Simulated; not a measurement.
# Fe2Sb2, PBE: a self-consistent calculation at fixed positions

Program: an electronic-structure code (development build), plane waves with its own PAW datasets. The cell is a known structure type with other elements put in, at an estimated volume. It was generated, and needn't be a real material.

## Input

Lengths are in Å, energies in eV and positions fractional. Keys for the starting density, mixing and convergence are left out.

```yaml
crystal:
  lattice:
    - [0.0, 6.004304, 6.004304]
    - [3.002152, 0.0, 3.002152]
    - [3.002152, 3.002152, 0.0]
  atoms:
    - { symbol: Fe, position: [0.375, 0.75, 0.75], spin: 2.93, spin_axis: [0.0, 0.0, 1.0] }
    - { symbol: Sb, position: [0.0, 0.0, 0.0] }
    - { symbol: Fe, position: [0.875, 0.75, 0.75], spin: 2.93, spin_axis: [0.86603, 0.0, -0.5] }
    - { symbol: Sb, position: [0.5, 0.0, 0.0] }
kpoints:
  mp_grid: { grid: [3, 5, 5], shift: [0.5, 0.0, 0.0] }
magnetization:
  noncollinear: true
  spin_orbit: false
scf:
  occupations: { method: fermi_dirac, width: 0.042 }
hamiltonian:
  pseudopotentials: { kind: paw }
  xc: pbe
basis:
  ecutwfc: 420
```

## Result

The moments were held by a constraint that the input above leaves out: spin_locking {"lock_directions": true}.

- Free energy: -21927.2759 eV per cell, -5481.8190 eV per atom (its zero depends on the PAW datasets)
- Energy extrapolated to zero smearing: -21927.2549 eV per cell
- Valence electrons: 62
- k-points at the start of the run: 24
- Spin: spinor wavefunctions
- Total spin moment of the cell: about (2.5, 0.0, 1.4) μB

Electrons near each atom are the smooth valence density's integral over a sphere (radii in Å: Fe 1.40, Sb 1.40). The spheres may overlap, only waves up to 11 Å⁻¹ are summed, and the values aren't ionic charges. The spin moments are the program's own, under a smooth weight round each atom that overlaps its neighbours', so an atom can show some of a neighbour's spin and they needn't add up to the total.

| Atom | Electrons | Spin moment (x, y, z), μB |
|---|---|---|
| Fe 1 | 15.38 | 0.00, 0.00, 2.63 |
| Sb 2 | 13.22 | -0.02, 0.00, 0.00 |
| Fe 3 | 15.38 | 2.28, 0.00, -1.31 |
| Sb 4 | 13.22 | -0.01, 0.00, -0.02 |

Long-wave Fourier components of the smooth valence density, as the integral over the cell of the density times exp(-iG·r), in electrons:

| h k l | d, Å | Re | Im |
|---|---|---|---|
| 0 0 1 | 3.467 | 19.8 | 24.5 |
| 0 1 0 | 3.467 | 19.8 | 24.5 |
| 2 0 0 | 3.467 | 19.8 | 24.4 |
| 2 1 1 | 3.467 | 19.8 | -24.5 |
| 0 1 1 | 3.002 | -4.98 | 0.00 |
| 2 0 1 | 3.002 | -4.98 | 0.00 |
| 2 1 0 | 3.002 | -4.98 | 0.00 |
| 0 1 -1 | 2.123 | 30.4 | 0.00 |
| 2 0 -1 | 2.123 | 30.3 | 0.01 |
| 2 1 2 | 2.123 | 30.4 | 0.00 |
| 2 2 1 | 2.123 | 30.4 | 0.00 |
| 2 -1 0 | 2.123 | 30.3 | 0.01 |
| 4 1 1 | 2.123 | 30.3 | 0.01 |
| 0 1 2 | 1.810 | 10.2 | -15.1 |
